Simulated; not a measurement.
# Zr2Si4, PBE: a self-consistent calculation at fixed positions

Program: an electronic-structure code (development build), plane waves with its own PAW datasets. The cell is a known structure type with other elements put in, then strained and with its atoms displaced. It was generated, and needn't be a real material.

## Input

Lengths are in Å, energies in eV and positions fractional. Keys for the starting density, mixing and convergence are left out.

```yaml
crystal:
  lattice:
    - [0.010587, 3.52978, 0.064887]
    - [3.691126, 0.010587, 0.134071]
    - [1.618778, 1.657864, -6.465879]
  atoms:
    - { symbol: Zr, position: [0.933619, 0.044013, 0.007815] }
    - { symbol: Zr, position: [0.756586, 0.236521, 0.504799] }
    - { symbol: Si, position: [0.465375, 0.466655, 0.150057] }
    - { symbol: Si, position: [0.171835, 0.65902, 0.679223] }
    - { symbol: Si, position: [0.2977, 0.897357, 0.306446] }
    - { symbol: Si, position: [0.578228, 0.597547, 0.81084] }
kpoints:
  mp_grid: { grid: [5, 5, 3], shift: [0.5, 0.5, 0.5] }
magnetization:
  spin_polarized: false
scf:
  occupations: { method: fermi_dirac }
  lower_state_search: "off"
hamiltonian:
  pseudopotentials: { kind: paw }
  xc: pbe
basis:
  ecutwfc: 420
```

## Result

- Free energy: -10908.8953 eV per cell, -1818.1492 eV per atom (its zero depends on the PAW datasets)
- Energy extrapolated to zero smearing: -10908.8482 eV per cell
- Valence electrons: 40
- k-points at the start of the run: 38
- Spin: not polarised

Electrons near each atom are the smooth valence density's integral over a sphere (radii in Å: Zr 1.40, Si 1.40). The spheres may overlap, only waves up to 11 Å⁻¹ are summed, and the values aren't ionic charges.

| Atom | Electrons |
|---|---|
| Zr 1 | 10.49 |
| Zr 2 | 10.33 |
| Si 3 | 4.39 |
| Si 4 | 4.52 |
| Si 5 | 4.25 |
| Si 6 | 4.68 |

Long-wave Fourier components of the smooth valence density, as its integral over the cell times exp(-iG·r), in electrons:

| h k l | d, Å | Re | Im |
|---|---|---|---|
| 0 0 1 | 6.550 | 0.57 | 0.07 |
| 0 1 0 | 3.614 | 4.95 | -6.08 |
| 0 1 1 | 3.482 | 3.26 | 1.94 |
| 1 0 0 | 3.437 | 3.95 | 7.27 |
| 1 0 1 | 3.377 | 3.26 | -2.12 |
| 0 0 2 | 3.275 | 9.62 | -1.65 |
| 0 1 -1 | 2.920 | 4.99 | 5.33 |
| 1 0 -1 | 2.793 | 4.50 | -2.85 |
| 0 1 2 | 2.721 | 5.32 | -7.29 |
| 1 0 2 | 2.698 | 5.77 | 7.53 |
| 1 1 1 | 2.553 | -0.07 | 0.19 |
| 1 -1 0 | 2.543 | -0.92 | 3.48 |
| 1 1 0 | 2.442 | 10.1 | 0.54 |
| 1 -1 1 | 2.390 | 8.04 | 1.99 |

This state isn't known to be the ground state.
